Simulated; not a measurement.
# Cu2Sn2Ca2, PBE: a self-consistent calculation at fixed positions

Program: an electronic-structure code (development build), plane waves with its own PAW datasets. The cell is a slab in vacuum. It was generated, and needn't be a real material.

## Input

Lengths are in Å, energies in eV and positions fractional. Keys for the starting density, mixing and convergence are left out.

```yaml
crystal:
  lattice:
    - [4.238755, 0.0, 0.0]
    - [0.460089, 7.46333, 0.0]
    - [0.0, 0.0, 15.537899]
  atoms:
    - { symbol: Cu, position: [0.994559, 0.99299, 0.074631] }
    - { symbol: Cu, position: [0.543328, 0.991988, 0.206434] }
    - { symbol: Sn, position: [0.508813, 0.734939, 0.073801] }
    - { symbol: Sn, position: [0.018446, 0.268543, 0.212998] }
    - { symbol: Ca, position: [0.503695, 0.154776, 0.065097] }
    - { symbol: Ca, position: [0.025012, 0.818148, 0.207466] }
kpoints:
  mp_grid: { grid: [4, 3, 1], shift: [0.0, 0.0, 0.0] }
magnetization:
  spin_polarized: false
scf:
  occupations: { method: fermi_dirac }
  lower_state_search: "off"
hamiltonian:
  pseudopotentials: { kind: paw }
  xc: pbe
basis:
  ecutwfc: 420
```

## Result

- Free energy: -28928.9002 eV per cell, -4821.4834 eV per atom (its zero depends on the PAW datasets)
- Energy extrapolated to zero smearing: -28928.8479 eV per cell
- Valence electrons: 86
- k-points at the start of the run: 7
- Spin: not polarised

Electrons near each atom are the smooth valence density's integral over a sphere (radii in Å: Cu 1.40, Sn 1.40, Ca 1.40). The spheres may overlap, only waves up to 11 Å⁻¹ are summed, and the values aren't ionic charges.

| Atom | Electrons |
|---|---|
| Cu 1 | 18.66 |
| Cu 2 | 18.61 |
| Sn 3 | 12.20 |
| Sn 4 | 12.11 |
| Ca 5 | 8.74 |
| Ca 6 | 8.75 |

Long-wave Fourier components of the smooth valence density, as its integral over the cell times exp(-iG·r), in electrons:

| h k l | d, Å | Re | Im |
|---|---|---|---|
| 0 0 1 | 15.538 | 48.7 | -59.2 |
| 0 0 2 | 7.769 | -10.1 | -51.2 |
| 0 1 0 | 7.463 | 42.1 | 2.51 |
| 0 1 1 | 6.728 | 24.1 | -23.8 |
| 0 1 -1 | 6.728 | 25.5 | 33.7 |
| 0 1 2 | 5.382 | 0.26 | -20.2 |
| 0 1 -2 | 5.382 | -7.85 | 32.9 |
| 0 0 3 | 5.179 | -18.3 | -9.84 |
| 0 1 3 | 4.255 | -1.51 | -5.47 |
| 0 1 -3 | 4.255 | -17.7 | 8.07 |
| 1 0 0 | 4.231 | 0.45 | 3.46 |
| 1 0 1 | 4.082 | 1.79 | 0.54 |
| 1 0 -1 | 4.082 | -3.48 | 3.00 |
| 0 0 4 | 3.885 | 8.26 | -3.36 |

This state isn't known to be the ground state.
